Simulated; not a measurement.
# Na2Se, a composed functional: a self-consistent calculation at fixed positions

Program: an electronic-structure code (development build), plane waves with its own PAW datasets. The cell is disordered. It was generated, and needn't be a real material.

## Input

Lengths are in Å, energies in eV and positions fractional. Keys for the starting density, mixing and convergence are left out.

```yaml
crystal:
  lattice:
    - [4.563669, -0.383903, -0.335019]
    - [0.713278, 4.267556, -0.137027]
    - [-0.793623, -0.557433, 4.301665]
  atoms:
    - { symbol: Na, position: [0.425966, 0.923364, 0.481644] }
    - { symbol: Na, position: [0.761168, 0.333608, 0.138181] }
    - { symbol: Se, position: [0.154085, 0.503538, 0.772374] }
kpoints:
  mp_grid: { grid: [4, 4, 4], shift: [0.0, 0.5, 0.0] }
magnetization:
  spin_polarized: false
scf:
  occupations: { method: fermi_dirac }
  lower_state_search: "off"
hamiltonian:
  pseudopotentials: { kind: paw }
  xc: { exchange: { rpw86: 0.48, rpbe: 0.52 }, correlation: pbesol }
basis:
  ecutwfc: 420
```

## Result

- Free energy: -8485.1309 eV per cell, -2828.3770 eV per atom (its zero depends on the PAW datasets)
- Energy extrapolated to zero smearing: -8485.1306 eV per cell
- Valence electrons: 34
- k-points at the start of the run: 32
- Spin: not polarised

Electrons near each atom are the smooth valence density's integral over a sphere (radii in Å: Na 1.40, Se 1.40). The spheres may overlap, only waves up to 11 Å⁻¹ are summed, and the values aren't ionic charges.

| Atom | Electrons |
|---|---|
| Na 1 | 8.21 |
| Na 2 | 8.24 |
| Se 3 | 14.98 |

Long-wave Fourier components of the smooth valence density, as its integral over the cell times exp(-iG·r), in electrons:

| h k l | d, Å | Re | Im |
|---|---|---|---|
| 1 0 0 | 4.455 | 1.47 | -7.06 |
| 0 1 0 | 4.250 | -10.4 | -2.72 |
| 0 0 1 | 4.218 | -0.73 | 6.60 |
| 1 0 -1 | 3.487 | -7.25 | -0.76 |
| 0 1 -1 | 3.288 | -5.49 | 2.50 |
| 1 1 0 | 3.140 | -4.49 | 0.05 |
| 1 -1 0 | 3.014 | -19.0 | 6.00 |
| 1 1 -1 | 2.959 | 18.9 | 13.8 |
| 0 1 1 | 2.767 | -13.3 | -14.8 |
| 1 0 1 | 2.764 | 19.7 | 11.9 |
| 1 -1 -1 | 2.492 | 11.4 | -0.26 |
| 1 -1 1 | 2.414 | -7.63 | -1.24 |
| 1 1 1 | 2.231 | -4.31 | -4.35 |
| 2 0 0 | 2.227 | -5.29 | -2.50 |

This state isn't known to be the ground state.
